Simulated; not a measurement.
# Co2Cs3O6, a composed functional: a self-consistent calculation at fixed positions

Program: an electronic-structure code (development build), plane waves with its own PAW datasets. The cell is a crystal's, with a point defect. It was generated, and needn't be a real material.

## Input

Lengths are in Å, energies in eV and positions fractional. Keys for the starting density, mixing and convergence are left out.

```yaml
crystal:
  lattice:
    - [6.117881, -0.136343, -0.090317]
    - [-3.177017, 5.517202, -0.117179]
    - [-0.103903, -0.215649, 7.154032]
  atoms:
    - { symbol: Co, position: [0.996374, 0.49666, 0.661338] }
    - { symbol: Co, position: [0.513805, 0.514584, 0.005968] }
    - { symbol: Cs, position: [0.642227, 0.005465, 0.840608] }
    - { symbol: Cs, position: [0.999735, 0.643377, 0.162086] }
    - { symbol: Cs, position: [0.339495, 0.347358, 0.492917] }
    - { symbol: O, position: [0.420372, 0.199069, 0.152425] }
    - { symbol: O, position: [0.79906, 0.194256, 0.481956] }
    - { symbol: O, position: [0.772753, 0.577636, 0.815585] }
    - { symbol: O, position: [0.180055, 0.408056, 0.854206] }
    - { symbol: O, position: [0.225974, 0.822311, 0.507534] }
    - { symbol: O, position: [0.583464, 0.771433, 0.193098] }
kpoints:
  mp_grid: { grid: [4, 4, 3], shift: [0.5, 0.5, 0.5] }
magnetization:
  spin_polarized: false
scf:
  occupations: { method: fermi_dirac }
  lower_state_search: "off"
hamiltonian:
  pseudopotentials: { kind: paw }
  xc: { exchange: r2scan, correlation: pbesol }
basis:
  ecutwfc: 500
```

## Result

- Free energy: -30766.3809 eV per cell, -2796.9437 eV per atom (its zero depends on the PAW datasets)
- Energy extrapolated to zero smearing: -30766.1713 eV per cell
- Valence electrons: 97
- k-points at the start of the run: 24
- Spin: not polarised

Electrons near each atom are the smooth valence density's integral over a sphere (radii in Å: Co 1.39, Cs 1.40, O 0.95). The spheres may overlap, only waves up to 11 Å⁻¹ are summed, and the values aren't ionic charges.

| Atom | Electrons |
|---|---|
| Co 1 | 16.31 |
| Co 2 | 16.50 |
| Cs 3 | 6.74 |
| Cs 4 | 6.75 |
| Cs 5 | 6.74 |
| O 6 | 5.39 |
| O 7 | 5.39 |
| O 8 | 5.54 |
| O 9 | 5.52 |
| O 10 | 5.38 |
| O 11 | 5.42 |

Long-wave Fourier components of the smooth valence density, as its integral over the cell times exp(-iG·r), in electrons:

| h k l | d, Å | Re | Im |
|---|---|---|---|
| 0 0 1 | 7.142 | 7.49 | 11.7 |
| 0 1 0 | 5.438 | -34.0 | 0.18 |
| 1 -1 0 | 5.434 | -4.95 | 0.36 |
| 1 0 0 | 5.228 | -4.95 | 1.61 |
| 0 1 -1 | 4.459 | -14.0 | 20.5 |
| 1 0 -1 | 4.336 | -19.5 | -9.74 |
| 1 -1 1 | 4.330 | 18.7 | -13.6 |
| 1 -1 -1 | 4.319 | 29.5 | 12.6 |
| 0 1 1 | 4.205 | -6.53 | -8.58 |
| 1 0 1 | 4.110 | -26.1 | 22.2 |
| 0 0 2 | 3.571 | 7.69 | -11.5 |
| 1 -2 0 | 3.182 | -10.4 | 4.46 |
| 0 1 -2 | 3.072 | -6.26 | -13.5 |
| 1 1 0 | 3.058 | -8.90 | 2.07 |

This state isn't known to be the ground state.
